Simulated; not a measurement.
# BaTeAg2S4, r2SCAN: a self-consistent calculation at fixed positions

Program: an electronic-structure code (development build), plane waves with its own PAW datasets. The cell is a known structure type with other elements put in, then strained and with its atoms displaced. It was generated, and needn't be a real material.

## Input

Lengths are in Å, energies in eV and positions fractional. Keys for the starting density, mixing and convergence are left out.

```yaml
crystal:
  lattice:
    - [-3.508619, 4.006399, 3.305893]
    - [3.450654, -4.095066, 3.350625]
    - [3.705864, 4.268254, -3.410899]
  atoms:
    - { symbol: Ba, position: [0.962997, 0.983459, 0.996335] }
    - { symbol: Te, position: [0.562176, 0.056673, 0.516096] }
    - { symbol: Ag, position: [0.17872, 0.514806, 0.74267] }
    - { symbol: Ag, position: [0.830169, 0.515604, 0.307297] }
    - { symbol: S, position: [0.529758, 0.41116, 0.526155] }
    - { symbol: S, position: [0.834486, 0.025029, 0.42932] }
    - { symbol: S, position: [0.499711, 0.024608, 0.843366] }
    - { symbol: S, position: [0.141477, 0.583705, 0.110681] }
kpoints:
  mp_grid: { grid: [4, 4, 3], shift: [0.5, 0.0, 0.0] }
magnetization:
  spin_polarized: false
scf:
  occupations: { method: fermi_dirac }
  lower_state_search: "off"
hamiltonian:
  pseudopotentials: { kind: paw }
  xc: r2scan
basis:
  ecutwfc: 500
```

## Result

- Free energy: -31791.3308 eV per cell, -3973.9164 eV per atom (its zero depends on the PAW datasets)
- Energy extrapolated to zero smearing: -31791.3121 eV per cell
- Valence electrons: 88
- k-points at the start of the run: 24
- Spin: not polarised

Electrons near each atom are the smooth valence density's integral over a sphere (radii in Å: Ba 1.40, Te 1.40, Ag 1.40, S 1.32). The spheres may overlap, only waves up to 11 Å⁻¹ are summed, and the values aren't ionic charges.

| Atom | Electrons |
|---|---|
| Ba 1 | 7.34 |
| Te 2 | 14.72 |
| Ag 3 | 18.09 |
| Ag 4 | 17.97 |
| S 5 | 5.43 |
| S 6 | 5.92 |
| S 7 | 5.42 |
| S 8 | 5.40 |

Long-wave Fourier components of the smooth valence density, as its integral over the cell times exp(-iG·r), in electrons:

| h k l | d, Å | Re | Im |
|---|---|---|---|
| 0 0 1 | 5.540 | -15.5 | 2.14 |
| 1 -1 0 | 5.284 | -25.3 | 2.38 |
| 0 1 -1 | 5.249 | -2.38 | 4.80 |
| 1 0 0 | 5.120 | 5.50 | 7.08 |
| 1 0 -1 | 4.911 | -9.72 | -5.95 |
| 0 1 0 | 4.832 | -12.9 | -2.11 |
| 1 -1 1 | 4.133 | -12.5 | 0.53 |
| 1 -1 -1 | 3.575 | 30.6 | 8.17 |
| 1 1 -1 | 3.327 | 28.8 | -1.80 |
| 0 1 -2 | 3.245 | 33.7 | -5.82 |
| 1 0 1 | 3.162 | 33.0 | -16.5 |
| 1 -2 1 | 3.119 | 35.9 | -7.37 |
| 2 -1 0 | 3.085 | 25.4 | 5.48 |
| 1 0 -2 | 3.016 | -3.93 | 5.77 |

This state isn't known to be the ground state.
